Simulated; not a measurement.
# Si4Nd2Ni4, PBE +U: a self-consistent calculation at fixed positions

Program: an electronic-structure code (development build), plane waves with its own PAW datasets. The cell matches entry 1526937 of the Crystallography Open Database, at 0.967 times its volume per atom.

## Input

Lengths are in Å, energies in eV and positions fractional. Keys for the starting density, mixing and convergence are left out.

```yaml
crystal:
  lattice:
    - [0.0, 0.0, 9.49729683]
    - [3.98366257, 0.0, 0.0]
    - [0.0, 3.98366257, 0.0]
  atoms:
    - { symbol: Si, position: [0.372, 0.0, 0.0] }
    - { symbol: Si, position: [0.872, 0.5, 0.5] }
    - { symbol: Si, position: [0.128, 0.5, 0.5] }
    - { symbol: Si, position: [0.628, 0.0, 0.0] }
    - { symbol: Nd, position: [0.0, 0.0, 0.0], spin: 3.0 }
    - { symbol: Nd, position: [0.5, 0.5, 0.5], spin: -3.0 }
    - { symbol: Ni, position: [0.25, 0.5, 0.0], spin: 2.0 }
    - { symbol: Ni, position: [0.75, 0.0, 0.5], spin: -2.0 }
    - { symbol: Ni, position: [0.25, 0.0, 0.5], spin: 2.0 }
    - { symbol: Ni, position: [0.75, 0.5, 0.0], spin: -2.0 }
kpoints:
  mp_grid: { grid: [2, 5, 5], shift: [0.0, 0.0, 0.0] }
magnetization:
  spin_polarized: true
scf:
  occupations: { method: fermi_dirac }
hamiltonian:
  pseudopotentials: { kind: paw }
  xc: pbe
  hubbard:
    projectors: all-electron-ortho-atomic
    sites: [{ species: Nd, l: f, u_eff: 6.5 }]
basis:
  ecutwfc: 420
```

## Result

- Free energy: -40570.5529 eV per cell, -4057.0553 eV per atom (its zero depends on the PAW datasets)
- Energy extrapolated to zero smearing: -40570.4270 eV per cell
- Valence electrons: 116
- k-points at the start of the run: 26 (the crystal's symmetry wasn't imposed)
- Spin: collinear
- Total spin moment of the cell: about 0.0 μB

Electrons near each atom are the smooth valence density's integral over a sphere (radii in Å: Si 1.40, Nd 1.40, Ni 1.38). The spheres may overlap, only waves up to 11 Å⁻¹ are summed, and the values aren't ionic charges. The spin moments are the program's own, from other spheres that don't overlap.

| Atom | Electrons | Spin moment, μB |
|---|---|---|
| Si 1 | 3.77 | 0.01 |
| Si 2 | 3.77 | -0.01 |
| Si 3 | 3.77 | -0.01 |
| Si 4 | 3.77 | 0.01 |
| Nd 5 | 11.58 | 3.02 |
| Nd 6 | 11.58 | -3.02 |
| Ni 7 | 18.01 | 0.00 |
| Ni 8 | 18.01 | 0.00 |
| Ni 9 | 18.01 | 0.00 |
| Ni 10 | 18.01 | 0.00 |

Long-wave Fourier components of the smooth valence density, as its integral over the cell times exp(-iG·r), in electrons:

| h k l | d, Å | Re | Im |
|---|---|---|---|
| 2 0 0 | 4.749 | -44.2 | 0.00 |
| 1 0 1 | 3.674 | 11.5 | 0.00 |
| 1 0 -1 | 3.674 | 11.5 | 0.00 |
| 1 1 0 | 3.674 | 11.5 | 0.00 |
| 1 -1 0 | 3.674 | 11.5 | 0.00 |
| 0 1 1 | 2.817 | -37.4 | 0.00 |
| 0 1 -1 | 2.817 | -37.4 | 0.00 |
| 3 0 1 | 2.478 | 11.3 | 0.00 |
| 3 0 -1 | 2.478 | 11.3 | 0.00 |
| 3 1 0 | 2.478 | 11.3 | 0.00 |
| 3 -1 0 | 2.478 | 11.3 | 0.00 |
| 2 1 1 | 2.423 | 57.5 | 0.00 |
| 2 1 -1 | 2.423 | 57.5 | 0.00 |
| 2 -1 1 | 2.423 | 57.5 | 0.00 |

This state isn't known to be the ground state. An open f shell has many self-consistent states, and a run often ends in a higher one.
